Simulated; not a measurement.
# GdNi2Ga2, PBE: a self-consistent calculation at fixed positions

Program: an electronic-structure code (development build), plane waves with its own PAW datasets. The cell is a known structure type with other elements put in, then strained and with its atoms displaced. It was generated, and needn't be a real material.

## Input

Lengths are in Å, energies in eV and positions fractional. Keys for the starting density, mixing and convergence are left out.

```yaml
crystal:
  lattice:
    - [0.007063, 4.10031, 0.008904]
    - [4.113061, 0.007063, 0.005375]
    - [2.053623, 2.043019, -4.910117]
  atoms:
    - { symbol: Gd, position: [0.002471, 0.011221, 0.994868] }
    - { symbol: Ni, position: [0.74205, 0.267682, 0.492055] }
    - { symbol: Ni, position: [0.245523, 0.754497, 0.496531] }
    - { symbol: Ga, position: [0.383202, 0.373753, 0.258118] }
    - { symbol: Ga, position: [0.635538, 0.62809, 0.740478] }
kpoints:
  mp_grid: { grid: [5, 5, 4], shift: [0.5, 0.0, 0.5] }
magnetization:
  spin_polarized: false
scf:
  occupations: { method: fermi_dirac }
  lower_state_search: "off"
hamiltonian:
  pseudopotentials: { kind: paw }
  xc: pbe
basis:
  ecutwfc: 420
```

## Result

- Free energy: -28573.2380 eV per cell, -5714.6476 eV per atom (its zero depends on the PAW datasets)
- Energy extrapolated to zero smearing: -28572.7690 eV per cell
- Valence electrons: 80
- k-points at the start of the run: 50
- Spin: not polarised

Electrons near each atom are the smooth valence density's integral over a sphere (radii in Å: Gd 1.40, Ni 1.38, Ga 1.40). The spheres may overlap, only waves up to 11 Å⁻¹ are summed, and the values aren't ionic charges.

| Atom | Electrons |
|---|---|
| Gd 1 | 15.91 |
| Ni 2 | 17.77 |
| Ni 3 | 17.74 |
| Ga 4 | 12.44 |
| Ga 5 | 12.40 |

Long-wave Fourier components of the smooth valence density, as its integral over the cell times exp(-iG·r), in electrons:

| h k l | d, Å | Re | Im |
|---|---|---|---|
| 0 0 1 | 4.917 | -19.2 | -0.70 |
| 0 1 0 | 3.798 | -3.01 | -0.72 |
| 0 1 1 | 3.791 | -0.50 | -0.49 |
| 1 0 0 | 3.790 | -2.13 | 0.64 |
| 1 0 1 | 3.779 | -0.45 | 1.02 |
| 1 1 1 | 2.909 | 1.19 | -1.78 |
| 1 -1 0 | 2.899 | 1.38 | -3.31 |
| 0 1 -1 | 2.567 | 22.9 | -1.20 |
| 1 0 -1 | 2.566 | 21.4 | -1.23 |
| 0 1 2 | 2.560 | 21.5 | -0.02 |
| 1 0 2 | 2.555 | 20.8 | -0.32 |
| 1 1 0 | 2.509 | 33.1 | -1.48 |
| 1 -1 -1 | 2.499 | 32.5 | 2.05 |
| 1 1 2 | 2.498 | 31.9 | 0.91 |

This state isn't known to be the ground state.
